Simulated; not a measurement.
# Si4Hf4, PBEsol: a self-consistent calculation at fixed positions

Program: an electronic-structure code (development build), plane waves with its own PAW datasets. The cell is a known structure type with other elements put in, then strained and with its atoms displaced. It was generated, and needn't be a real material.

## Input

Lengths are in Å, energies in eV and positions fractional. Keys for the starting density, mixing and convergence are left out.

```yaml
crystal:
  lattice:
    - [5.284901, 0.094122, 0.018627]
    - [0.094122, 5.154878, -0.051398]
    - [0.018627, -0.051398, 5.27419]
  atoms:
    - { symbol: Si, position: [0.850431, 0.848013, 0.839792] }
    - { symbol: Si, position: [0.667548, 0.154809, 0.333306] }
    - { symbol: Si, position: [0.360547, 0.628836, 0.159817] }
    - { symbol: Si, position: [0.156221, 0.339481, 0.642564] }
    - { symbol: Hf, position: [0.140722, 0.164031, 0.162449] }
    - { symbol: Hf, position: [0.359966, 0.869875, 0.664721] }
    - { symbol: Hf, position: [0.645157, 0.346091, 0.834229] }
    - { symbol: Hf, position: [0.848056, 0.659822, 0.325992] }
kpoints:
  mp_grid: { grid: [4, 4, 4], shift: [0.5, 0.5, 0.5] }
magnetization:
  spin_polarized: false
scf:
  occupations: { method: methfessel_paxton, width: 0.0878 }
  lower_state_search: "off"
hamiltonian:
  pseudopotentials: { kind: paw }
  xc: pbesol
basis:
  ecutwfc: 420
```

## Result

- Free energy: -64881.6743 eV per cell, -8110.2093 eV per atom (its zero depends on the PAW datasets)
- Energy extrapolated to zero smearing: -64881.6742 eV per cell
- Valence electrons: 120
- k-points at the start of the run: 32
- Spin: not polarised

Electrons near each atom are the smooth valence density's integral over a sphere (radii in Å: Si 1.40, Hf 1.40). The spheres may overlap, only waves up to 11 Å⁻¹ are summed, and the values aren't ionic charges.

| Atom | Electrons |
|---|---|
| Si 1 | 3.42 |
| Si 2 | 3.46 |
| Si 3 | 3.44 |
| Si 4 | 3.44 |
| Hf 5 | 24.14 |
| Hf 6 | 24.09 |
| Hf 7 | 24.14 |
| Hf 8 | 24.12 |

Long-wave Fourier components of the smooth valence density, as its integral over the cell times exp(-iG·r), in electrons:

| h k l | d, Å | Re | Im |
|---|---|---|---|
| 1 0 0 | 5.282 | -0.82 | 1.62 |
| 0 0 1 | 5.273 | 1.16 | -0.64 |
| 0 1 0 | 5.152 | 1.86 | -2.76 |
| 1 1 0 | 3.757 | -3.98 | -32.8 |
| 1 0 1 | 3.746 | 2.42 | -38.3 |
| 0 1 -1 | 3.722 | -4.21 | -31.9 |
| 1 0 -1 | 3.718 | 0.36 | 39.1 |
| 0 1 1 | 3.649 | -0.66 | -25.7 |
| 1 -1 0 | 3.623 | 1.85 | -31.6 |
| 1 1 -1 | 3.073 | 12.8 | -34.6 |
| 1 1 1 | 3.046 | 14.4 | 35.5 |
| 1 -1 1 | 3.013 | 16.3 | -36.9 |
| 1 -1 -1 | 2.960 | 9.40 | 38.1 |
| 2 0 0 | 2.641 | -16.2 | -0.31 |

This state isn't known to be the ground state.
